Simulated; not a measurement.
# Si4Pt4, PBE0: a self-consistent calculation at fixed positions

Program: an electronic-structure code (development build), plane waves with its own PAW datasets. The cell is a known structure type with other elements put in, then strained and with its atoms displaced. It was generated, and needn't be a real material.

## Input

Lengths are in Å, energies in eV and positions fractional. Keys for the starting density, mixing and convergence are left out.

```yaml
crystal:
  lattice:
    - [4.768286, -0.005599, -0.164099]
    - [-0.005599, 4.740672, -0.126225]
    - [-0.164099, -0.126225, 4.629172]
  atoms:
    - { symbol: Si, position: [0.837831, 0.851129, 0.85737] }
    - { symbol: Si, position: [0.647214, 0.154388, 0.344249] }
    - { symbol: Si, position: [0.334377, 0.636326, 0.160345] }
    - { symbol: Si, position: [0.152664, 0.305381, 0.651109] }
    - { symbol: Pt, position: [0.149224, 0.106467, 0.150138] }
    - { symbol: Pt, position: [0.367265, 0.849963, 0.652838] }
    - { symbol: Pt, position: [0.637896, 0.310418, 0.863213] }
    - { symbol: Pt, position: [0.879326, 0.638665, 0.370487] }
kpoints:
  mp_grid: { grid: [2, 2, 2], shift: [0, 0, 0] }
magnetization:
  spin_polarized: false
scf:
  occupations: { method: fermi_dirac, width: 0.0146 }
hamiltonian:
  pseudopotentials: { kind: paw }
  xc: pbe0
basis:
  ecutwfc: 420
```

## Result

The hybrid ran on the mesh above. Its free energy and density were then corrected to a 4×4×4 mesh, by adding the change that a PBE run showed between the two meshes.

- Free energy: -52636.5888 eV per cell, -6579.5736 eV per atom (its zero depends on the PAW datasets)
- Valence electrons: 88
- k-points at the start of the run: 8
- Spin: not polarised

Electrons near each atom are the smooth valence density's integral over a sphere (radii in Å: Si 1.40, Pt 1.40). The spheres may overlap, only waves up to 11 Å⁻¹ are summed, and the values aren't ionic charges.

| Atom | Electrons |
|---|---|
| Si 1 | 4.18 |
| Si 2 | 3.94 |
| Si 3 | 3.88 |
| Si 4 | 3.95 |
| Pt 5 | 17.64 |
| Pt 6 | 17.56 |
| Pt 7 | 17.55 |
| Pt 8 | 17.46 |

Long-wave Fourier components of the smooth valence density, as the integral over the cell of the density times exp(-iG·r), in electrons:

| h k l | d, Å | Re | Im |
|---|---|---|---|
| 1 0 0 | 4.759 | -0.07 | -1.47 |
| 0 1 0 | 4.735 | 5.59 | -0.10 |
| 0 0 1 | 4.616 | -0.27 | 0.40 |
| 1 0 -1 | 3.436 | -0.60 | 22.1 |
| 0 1 -1 | 3.398 | 2.54 | -21.7 |
| 1 -1 0 | 3.366 | -4.93 | -21.9 |
| 1 1 0 | 3.348 | 1.40 | -15.9 |
| 0 1 1 | 3.220 | 4.89 | -19.5 |
| 1 0 1 | 3.204 | -3.62 | -21.5 |
| 1 1 -1 | 2.830 | 13.9 | -13.6 |
| 1 -1 -1 | 2.734 | 11.9 | 17.0 |
| 1 -1 1 | 2.705 | 4.72 | -18.8 |
| 1 1 1 | 2.604 | 10.1 | 15.2 |
| 2 0 0 | 2.380 | -4.76 | 0.39 |

This state isn't known to be the ground state.
